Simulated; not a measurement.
# Zn6P4, a composed functional: a self-consistent calculation at fixed positions

Program: an electronic-structure code (development build), plane waves with its own PAW datasets. The cell is strained, with displaced atoms. It was generated, and needn't be a real material.

## Input

Lengths are in Å, energies in eV and positions fractional. Keys for the starting density, mixing and convergence are left out.

```yaml
crystal:
  lattice:
    - [5.65415, 0.020005, -0.016693]
    - [0.020005, 5.688939, 0.003754]
    - [-0.016693, 0.003754, 5.652664]
  atoms:
    - { symbol: Zn, position: [0.00102, 0.493161, 0.50407] }
    - { symbol: Zn, position: [0.004773, 0.502384, 0.00576] }
    - { symbol: Zn, position: [0.517621, 0.998763, 0.48945] }
    - { symbol: Zn, position: [0.009034, 0.990446, 0.484795] }
    - { symbol: Zn, position: [0.494052, 0.02384, 0.006593] }
    - { symbol: Zn, position: [0.50042, 0.498699, 0.987102] }
    - { symbol: P, position: [0.256357, 0.234271, 0.264236] }
    - { symbol: P, position: [0.251358, 0.750478, 0.742362] }
    - { symbol: P, position: [0.75287, 0.759852, 0.255058] }
    - { symbol: P, position: [0.743846, 0.238738, 0.743441] }
kpoints:
  mp_grid: { grid: [3, 3, 3], shift: [0.0, 0.0, 0.5] }
magnetization:
  spin_polarized: false
scf:
  occupations: { method: methfessel_paxton, width: 0.0996 }
  lower_state_search: "off"
hamiltonian:
  pseudopotentials: { kind: paw }
  xc: { exchange: pbe, correlation: lyp }
basis:
  ecutwfc: 420
```

## Result

- Free energy: -22941.9819 eV per cell, -2294.1982 eV per atom (its zero depends on the PAW datasets)
- Energy extrapolated to zero smearing: -22941.9822 eV per cell
- Valence electrons: 92
- k-points at the start of the run: 14
- Spin: not polarised

Electrons near each atom are the smooth valence density's integral over a sphere (radii in Å: Zn 1.40, P 1.39). The spheres may overlap, only waves up to 11 Å⁻¹ are summed, and the values aren't ionic charges.

| Atom | Electrons |
|---|---|
| Zn 1 | 11.31 |
| Zn 2 | 11.23 |
| Zn 3 | 11.50 |
| Zn 4 | 11.48 |
| Zn 5 | 11.41 |
| Zn 6 | 11.29 |
| P 7 | 4.76 |
| P 8 | 4.68 |
| P 9 | 4.74 |
| P 10 | 4.69 |

Long-wave Fourier components of the smooth valence density, as its integral over the cell times exp(-iG·r), in electrons:

| h k l | d, Å | Re | Im |
|---|---|---|---|
| 0 1 0 | 5.689 | 0.79 | -1.21 |
| 1 0 0 | 5.654 | -0.22 | -0.18 |
| 0 0 1 | 5.653 | -0.79 | -1.39 |
| 1 1 0 | 4.024 | -18.9 | 2.60 |
| 0 1 1 | 4.013 | -19.0 | -4.35 |
| 1 0 -1 | 4.009 | -19.0 | -0.06 |
| 0 1 -1 | 4.007 | -19.1 | 1.42 |
| 1 -1 0 | 3.996 | -18.8 | -1.44 |
| 1 0 1 | 3.986 | -18.9 | -1.72 |
| 1 1 -1 | 3.284 | 0.16 | -8.84 |
| 1 1 1 | 3.273 | 0.04 | 10.4 |
| 1 -1 -1 | 3.271 | 0.46 | 5.75 |
| 1 -1 1 | 3.255 | -0.32 | -9.73 |
| 0 2 0 | 2.844 | 42.2 | -1.09 |

This state isn't known to be the ground state.
